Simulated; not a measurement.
# Rh6B2Gd2, r2SCAN: a self-consistent calculation at fixed positions

Program: an electronic-structure code (development build), plane waves with its own PAW datasets. The cell matches entry 1511167 of the Crystallography Open Database, at 1.038 times its volume per atom.

## Input

Lengths are in Å, energies in eV and positions fractional. Keys for the starting density, mixing and convergence are left out.

```yaml
crystal:
  lattice:
    - [4.23571362, 4.23571362, 0.0]
    - [0.0, 4.23571362, 4.23571362]
    - [4.23571362, 0.0, 4.23571362]
  atoms:
    - { symbol: Rh, position: [0.0, 0.5, 0.0], spin: 1.0 }
    - { symbol: Rh, position: [0.5, 0.0, 0.5], spin: -1.0 }
    - { symbol: Rh, position: [0.0, 0.0, 0.5], spin: 1.0 }
    - { symbol: Rh, position: [0.5, 0.5, 0.0], spin: -1.0 }
    - { symbol: Rh, position: [0.0, 0.5, 0.5], spin: 1.0 }
    - { symbol: Rh, position: [0.5, 0.0, 0.0], spin: -1.0 }
    - { symbol: B, position: [0.25, 0.25, 0.25] }
    - { symbol: B, position: [0.75, 0.75, 0.75] }
    - { symbol: Gd, position: [0.0, 0.0, 0.0], spin: 7.0 }
    - { symbol: Gd, position: [0.5, 0.5, 0.5], spin: -7.0 }
kpoints:
  mp_grid: { grid: [4, 4, 4], shift: [0.0, 0.0, 0.0] }
magnetization:
  spin_polarized: true
scf:
  occupations: { method: fermi_dirac }
hamiltonian:
  pseudopotentials: { kind: paw }
  xc: r2scan
basis:
  ecutwfc: 500
```

## Result

- Free energy: -57505.1877 eV per cell, -5750.5188 eV per atom (its zero depends on the PAW datasets)
- Energy extrapolated to zero smearing: -57505.1050 eV per cell
- Valence electrons: 144
- k-points at the start of the run: 13
- Spin: collinear
- Total spin moment of the cell: about 0.0 μB

Electrons near each atom are the smooth valence density's integral over a sphere (radii in Å: Rh 1.40, B 1.15, Gd 1.40). The spheres may overlap, only waves up to 11 Å⁻¹ are summed, and the values aren't ionic charges. The spin moments are the program's own, from other spheres that don't overlap.

| Atom | Electrons | Spin moment, μB |
|---|---|---|
| Rh 1 | 16.44 | 0.00 |
| Rh 2 | 16.44 | 0.00 |
| Rh 3 | 16.44 | 0.00 |
| Rh 4 | 16.44 | 0.00 |
| Rh 5 | 16.44 | 0.00 |
| Rh 6 | 16.44 | 0.00 |
| B 7 | 3.30 | 0.00 |
| B 8 | 3.30 | 0.00 |
| Gd 9 | 15.77 | 7.03 |
| Gd 10 | 15.77 | -7.03 |

Long-wave Fourier components of the smooth valence density, as its integral over the cell times exp(-iG·r), in electrons:

| h k l | d, Å | Re | Im |
|---|---|---|---|
| 0 1 1 | 4.236 | -4.28 | 0.00 |
| 1 0 1 | 4.236 | -4.28 | 0.00 |
| 1 1 0 | 4.236 | -4.28 | 0.00 |
| 0 1 -1 | 2.995 | 1.91 | 0.00 |
| 1 2 1 | 2.995 | 1.91 | 0.00 |
| 1 -1 0 | 2.995 | 1.91 | 0.00 |
| 1 0 -1 | 2.995 | 1.91 | 0.00 |
| 1 1 2 | 2.995 | 1.91 | 0.00 |
| 2 1 1 | 2.995 | 1.91 | 0.00 |
| 0 2 0 | 2.446 | 67.5 | 0.00 |
| 2 0 0 | 2.446 | 67.5 | 0.00 |
| 2 2 2 | 2.446 | 67.5 | 0.00 |
| 0 0 2 | 2.446 | 67.5 | 0.00 |
| 0 2 2 | 2.118 | 58.8 | 0.00 |

This state isn't known to be the ground state.
